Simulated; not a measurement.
# GeO6Li8, r2SCAN: a self-consistent calculation at fixed positions

Program: an electronic-structure code (development build), plane waves with its own PAW datasets. The cell is a known structure type with other elements put in, then strained and with its atoms displaced. It was generated, and needn't be a real material.

## Input

Lengths are in Å, energies in eV and positions fractional. Keys for the starting density, mixing and convergence are left out.

```yaml
crystal:
  lattice:
    - [5.381794, 0.080642, -0.050597]
    - [-2.621059, 4.470979, 0.116503]
    - [-0.094116, -2.908542, 5.072894]
  atoms:
    - { symbol: Ge, position: [0.994469, 0.003124, 0.004135] }
    - { symbol: O, position: [0.421554, 0.149437, 0.240063] }
    - { symbol: O, position: [0.075835, 0.466359, 0.245157] }
    - { symbol: O, position: [0.761389, 0.860431, 0.258383] }
    - { symbol: O, position: [0.594347, 0.836642, 0.737369] }
    - { symbol: O, position: [0.89908, 0.502124, 0.751829] }
    - { symbol: O, position: [0.245083, 0.142379, 0.74061] }
    - { symbol: Li, position: [0.351899, 0.712257, 0.052531] }
    - { symbol: Li, position: [0.637865, 0.301063, 0.961242] }
    - { symbol: Li, position: [0.487643, 0.574529, 0.345329] }
    - { symbol: Li, position: [0.7617, 0.252302, 0.365369] }
    - { symbol: Li, position: [0.086266, 0.862105, 0.354195] }
    - { symbol: Li, position: [0.508615, 0.391868, 0.631605] }
    - { symbol: Li, position: [0.237062, 0.736212, 0.631828] }
    - { symbol: Li, position: [0.885192, 0.119046, 0.646583] }
kpoints:
  mp_grid: { grid: [4, 5, 4], shift: [0.0, 0.0, 0.0] }
magnetization:
  spin_polarized: false
scf:
  occupations: { method: cold, width: 0.0114 }
  lower_state_search: "off"
hamiltonian:
  pseudopotentials: { kind: paw }
  xc: r2scan
basis:
  ecutwfc: 500
```

## Result

- Free energy: -9367.9188 eV per cell, -624.5279 eV per atom (its zero depends on the PAW datasets)
- Energy extrapolated to zero smearing: -9367.9188 eV per cell
- Valence electrons: 74
- k-points at the start of the run: 42
- Spin: not polarised

Electrons near each atom are the smooth valence density's integral over a sphere (radii in Å: Ge 1.40, O 0.95, Li 1.40). The spheres may overlap, only waves up to 11 Å⁻¹ are summed, and the values aren't ionic charges.

| Atom | Electrons |
|---|---|
| Ge 1 | 12.90 |
| O 2 | 5.74 |
| O 3 | 5.73 |
| O 4 | 5.75 |
| O 5 | 5.73 |
| O 6 | 5.71 |
| O 7 | 5.72 |
| Li 8 | 3.38 |
| Li 9 | 3.33 |
| Li 10 | 4.37 |
| Li 11 | 4.96 |
| Li 12 | 4.25 |
| Li 13 | 4.49 |
| Li 14 | 4.37 |
| Li 15 | 4.57 |

Long-wave Fourier components of the smooth valence density, as the integral over the cell of the density times exp(-iG·r), in electrons:

| h k l | d, Å | Re | Im |
|---|---|---|---|
| 0 0 1 | 5.130 | 6.75 | -0.68 |
| 1 0 0 | 4.485 | 8.34 | 1.79 |
| 1 -1 0 | 4.414 | 7.99 | 0.33 |
| 0 1 -1 | 4.280 | 9.35 | -0.12 |
| 1 0 -1 | 3.994 | 9.19 | 0.32 |
| 0 1 0 | 3.959 | 10.8 | -1.24 |
| 1 -1 1 | 3.860 | 9.88 | 0.20 |
| 1 -1 -1 | 2.995 | 5.30 | -0.25 |
| 1 0 1 | 2.978 | 7.22 | -0.65 |
| 0 1 -2 | 2.870 | 6.24 | 1.41 |
| 2 -1 0 | 2.690 | -3.95 | 1.78 |
| 1 1 -1 | 2.659 | -5.35 | -0.20 |
| 0 1 1 | 2.590 | 8.20 | -0.83 |
| 1 -2 1 | 2.589 | -6.15 | 2.02 |

This state isn't known to be the ground state.
